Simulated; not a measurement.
# Te4Ag2Sb2, PBE: a self-consistent calculation at fixed positions

Program: an electronic-structure code (development build), plane waves with its own PAW datasets. The cell is strained, with displaced atoms. It was generated, and needn't be a real material.

## Input

Lengths are in Å, energies in eV and positions fractional. Keys for the starting density, mixing and convergence are left out.

```yaml
crystal:
  lattice:
    - [6.396352, 3.598793, -0.103054]
    - [-2.226612, 3.762462, -0.032091]
    - [2.074175, 1.105633, 6.952404]
  atoms:
    - { symbol: Te, position: [0.231533, 0.448903, 0.783168] }
    - { symbol: Te, position: [0.777319, 0.033329, 0.678093] }
    - { symbol: Te, position: [0.232756, 0.966787, 0.24198] }
    - { symbol: Te, position: [0.762036, 0.524315, 0.264539] }
    - { symbol: Ag, position: [0.982366, 0.516716, 0.484683] }
    - { symbol: Ag, position: [0.494474, 0.987962, 0.489717] }
    - { symbol: Sb, position: [0.995075, 0.990198, 0.009183] }
    - { symbol: Sb, position: [0.469331, 0.463708, 0.981276] }
kpoints:
  mp_grid: { grid: [3, 4, 3], shift: [0.0, 0.0, 0.0] }
magnetization:
  spin_polarized: false
scf:
  occupations: { method: fermi_dirac }
  lower_state_search: "off"
hamiltonian:
  pseudopotentials: { kind: paw }
  xc: pbe
basis:
  ecutwfc: 420
```

## Result

- Free energy: -56069.1360 eV per cell, -7008.6420 eV per atom (its zero depends on the PAW datasets)
- Energy extrapolated to zero smearing: -56069.0969 eV per cell
- Valence electrons: 132
- k-points at the start of the run: 19
- Spin: not polarised

Electrons near each atom are the smooth valence density's integral over a sphere (radii in Å: Te 1.40, Ag 1.40, Sb 1.40). The spheres may overlap, only waves up to 11 Å⁻¹ are summed, and the values aren't ionic charges.

| Atom | Electrons |
|---|---|
| Te 1 | 14.21 |
| Te 2 | 14.08 |
| Te 3 | 14.11 |
| Te 4 | 14.12 |
| Ag 5 | 18.11 |
| Ag 6 | 17.93 |
| Sb 7 | 13.02 |
| Sb 8 | 13.01 |

Long-wave Fourier components of the smooth valence density, as the integral over the cell of the density times exp(-iG·r), in electrons:

| h k l | d, Å | Re | Im |
|---|---|---|---|
| 1 0 0 | 6.985 | 6.82 | -0.78 |
| 0 0 1 | 6.984 | -12.2 | -3.65 |
| 1 0 1 | 5.931 | 1.32 | -15.5 |
| 0 1 0 | 4.370 | 0.54 | -1.05 |
| 1 0 -1 | 4.321 | -1.66 | -10.9 |
| 1 -1 0 | 3.732 | -6.28 | -3.32 |
| 0 1 -1 | 3.731 | -15.1 | -2.26 |
| 0 1 1 | 3.680 | 4.77 | -5.69 |
| 1 1 0 | 3.679 | -8.67 | 2.46 |
| 2 0 1 | 3.596 | -7.39 | -2.12 |
| 1 0 2 | 3.595 | 5.81 | -0.66 |
| 1 -1 1 | 3.564 | 6.68 | 4.56 |
| 2 0 0 | 3.493 | 5.42 | 8.81 |
| 0 0 2 | 3.492 | 9.72 | 2.45 |

This state isn't known to be the ground state.
